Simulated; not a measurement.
# LaAu2, r2SCAN: a self-consistent calculation at fixed positions

Program: an electronic-structure code (development build), plane waves with its own PAW datasets. The cell is a known structure type with other elements put in, at an estimated volume. It was generated, and needn't be a real material.

## Input

Lengths are in Å, energies in eV and positions fractional. Keys for the starting density, mixing and convergence are left out.

```yaml
crystal:
  lattice:
    - [4.841984, 0.0, 0.0]
    - [-2.420992, 4.193286, 0.0]
    - [0.0, 0.0, 7.13811]
  atoms:
    - { symbol: La, position: [0.0, 0.0, 0.0] }
    - { symbol: Au, position: [0.3333, 0.6667, 0.5] }
    - { symbol: Au, position: [0.6666, 0.3333, 0.5] }
kpoints:
  mp_grid: { grid: [4, 4, 3], shift: [0.0, 0.0, 0.5] }
magnetization:
  spin_polarized: false
scf:
  occupations: { method: fermi_dirac, width: 0.0401 }
  lower_state_search: "off"
hamiltonian:
  pseudopotentials: { kind: paw }
  xc: r2scan
basis:
  ecutwfc: 500
```

## Result

- Free energy: -32589.1304 eV per cell, -10863.0435 eV per atom (its zero depends on the PAW datasets)
- Energy extrapolated to zero smearing: -32589.1165 eV per cell
- Valence electrons: 49
- k-points at the start of the run: 14
- Spin: not polarised

Electrons near each atom are the smooth valence density's integral over a sphere (radii in Å: La 1.40, Au 1.40). The spheres may overlap, only waves up to 11 Å⁻¹ are summed, and the values aren't ionic charges.

| Atom | Electrons |
|---|---|
| La 1 | 7.95 |
| Au 2 | 17.70 |
| Au 3 | 17.70 |

Long-wave Fourier components of the smooth valence density, as the integral over the cell of the density times exp(-iG·r), in electrons:

| h k l | d, Å | Re | Im |
|---|---|---|---|
| 0 0 1 | 7.138 | -26.2 | 0.00 |
| 0 1 0 | 4.193 | -8.88 | 0.00 |
| 1 0 0 | 4.193 | -8.89 | 0.00 |
| 1 -1 0 | 4.193 | -8.89 | 0.00 |
| 0 1 1 | 3.616 | 18.5 | 0.00 |
| 0 1 -1 | 3.616 | 18.5 | 0.00 |
| 1 0 1 | 3.616 | 18.5 | 0.00 |
| 1 0 -1 | 3.616 | 18.5 | 0.00 |
| 1 -1 1 | 3.616 | 18.5 | 0.00 |
| 1 -1 -1 | 3.616 | 18.5 | 0.00 |
| 0 0 2 | 3.569 | 32.1 | 0.00 |
| 0 1 2 | 2.718 | -7.18 | 0.00 |
| 0 1 -2 | 2.718 | -7.18 | 0.00 |
| 1 0 2 | 2.718 | -7.19 | 0.00 |

This state isn't known to be the ground state.
